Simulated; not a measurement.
# As2Rh2La2, PBE: a self-consistent calculation at fixed positions

Program: an electronic-structure code (development build), plane waves with its own PAW datasets. The cell is disordered. It was generated, and needn't be a real material.

## Input

Lengths are in Å, energies in eV and positions fractional. Keys for the starting density, mixing and convergence are left out.

```yaml
crystal:
  lattice:
    - [4.838558, 0.082289, -0.343486]
    - [-1.491792, 5.045032, 0.515683]
    - [0.684604, 1.270504, 5.466934]
  atoms:
    - { symbol: As, position: [0.462913, 0.960913, 0.562429] }
    - { symbol: As, position: [0.899889, 0.799407, 0.827983] }
    - { symbol: Rh, position: [0.152941, 0.285314, 0.578866] }
    - { symbol: Rh, position: [0.010005, 0.372379, 0.057681] }
    - { symbol: La, position: [0.408725, 0.029456, 0.046753] }
    - { symbol: La, position: [0.76841, 0.633945, 0.394803] }
kpoints:
  mp_grid: { grid: [4, 4, 4], shift: [0.0, 0.5, 0.5] }
magnetization:
  spin_polarized: false
scf:
  occupations: { method: fermi_dirac }
  lower_state_search: "off"
hamiltonian:
  pseudopotentials: { kind: paw }
  xc: pbe
basis:
  ecutwfc: 420
```

## Result

- Free energy: -35020.7075 eV per cell, -5836.7846 eV per atom (its zero depends on the PAW datasets)
- Energy extrapolated to zero smearing: -35020.6309 eV per cell
- Valence electrons: 86
- k-points at the start of the run: 32
- Spin: not polarised

Electrons near each atom are the smooth valence density's integral over a sphere (radii in Å: As 1.40, Rh 1.40, La 1.40). The spheres may overlap, only waves up to 11 Å⁻¹ are summed, and the values aren't ionic charges.

| Atom | Electrons |
|---|---|
| As 1 | 14.14 |
| As 2 | 14.26 |
| Rh 3 | 16.19 |
| Rh 4 | 16.15 |
| La 5 | 8.37 |
| La 6 | 8.37 |

Long-wave Fourier components of the smooth valence density, as its integral over the cell times exp(-iG·r), in electrons:

| h k l | d, Å | Re | Im |
|---|---|---|---|
| 0 0 1 | 5.382 | -3.80 | 11.2 |
| 0 1 0 | 4.850 | 5.44 | -4.84 |
| 1 0 0 | 4.621 | 14.8 | -4.70 |
| 0 1 1 | 4.306 | -11.7 | 10.8 |
| 1 -1 0 | 3.996 | -2.35 | 4.19 |
| 1 0 1 | 3.780 | 17.4 | 10.5 |
| 1 -1 -1 | 3.422 | -7.49 | -12.0 |
| 1 0 -1 | 3.284 | 12.7 | 3.34 |
| 0 1 -1 | 3.160 | -0.85 | -7.73 |
| 1 -1 1 | 3.031 | -3.12 | 5.98 |
| 1 1 0 | 2.935 | -36.3 | -9.89 |
| 1 1 1 | 2.935 | -1.84 | 0.85 |
| 0 1 2 | 2.728 | -20.5 | -15.4 |
| 0 0 2 | 2.691 | 17.5 | -12.0 |

This state isn't known to be the ground state.
